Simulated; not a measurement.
# S2Ba, PBE: a self-consistent calculation at fixed positions

Program: an electronic-structure code (development build), plane waves with its own PAW datasets. The cell is a crystal's, with a point defect. It was generated, and needn't be a real material.

## Input

Lengths are in Å, energies in eV and positions fractional. Keys for the starting density, mixing and convergence are left out.

```yaml
crystal:
  lattice:
    - [-2.908755, 6.626552, 3.359041]
    - [3.168966, 0.171005, 3.277242]
    - [3.250896, 3.439809, 0.089076]
  atoms:
    - { symbol: S, position: [0.262155, 0.734502, 0.519566] }
    - { symbol: S, position: [0.787438, 0.271614, 0.465916] }
    - { symbol: Ba, position: [0.522924, 0.491148, 0.997877] }
kpoints:
  mp_grid: { grid: [3, 5, 5], shift: [0.5, 0.5, 0.5] }
magnetization:
  spin_polarized: false
scf:
  occupations: { method: fermi_dirac }
  lower_state_search: "off"
hamiltonian:
  pseudopotentials: { kind: paw }
  xc: pbe
basis:
  ecutwfc: 420
```

## Result

- Free energy: -7754.5599 eV per cell, -2584.8533 eV per atom (its zero depends on the PAW datasets)
- Energy extrapolated to zero smearing: -7754.4069 eV per cell
- Valence electrons: 22
- k-points at the start of the run: 38
- Spin: not polarised

Electrons near each atom are the smooth valence density's integral over a sphere (radii in Å: S 1.32, Ba 1.40). The spheres may overlap, only waves up to 11 Å⁻¹ are summed, and the values aren't ionic charges.

| Atom | Electrons |
|---|---|
| S 1 | 4.98 |
| S 2 | 4.97 |
| Ba 3 | 7.31 |

Long-wave Fourier components of the smooth valence density, as its integral over the cell times exp(-iG·r), in electrons:

| h k l | d, Å | Re | Im |
|---|---|---|---|
| 1 0 0 | 7.373 | -6.96 | 1.00 |
| 1 0 1 | 4.008 | -4.40 | 0.60 |
| 0 1 1 | 3.912 | -5.31 | -0.36 |
| 1 1 1 | 3.891 | -2.34 | 0.58 |
| 0 1 0 | 3.868 | -5.78 | -0.26 |
| 0 0 1 | 3.755 | -2.22 | -0.26 |
| 2 0 0 | 3.687 | -2.02 | 0.77 |
| 1 -1 0 | 3.631 | -2.24 | 0.01 |
| 2 0 1 | 3.326 | 9.82 | -2.72 |
| 1 1 0 | 3.251 | 9.67 | -1.37 |
| 1 -1 -1 | 3.140 | 9.14 | -1.80 |
| 2 1 1 | 3.108 | -3.97 | 0.92 |
| 1 0 -1 | 2.931 | -4.26 | 0.72 |
| 2 -1 0 | 2.867 | -3.01 | 1.08 |

This state isn't known to be the ground state.
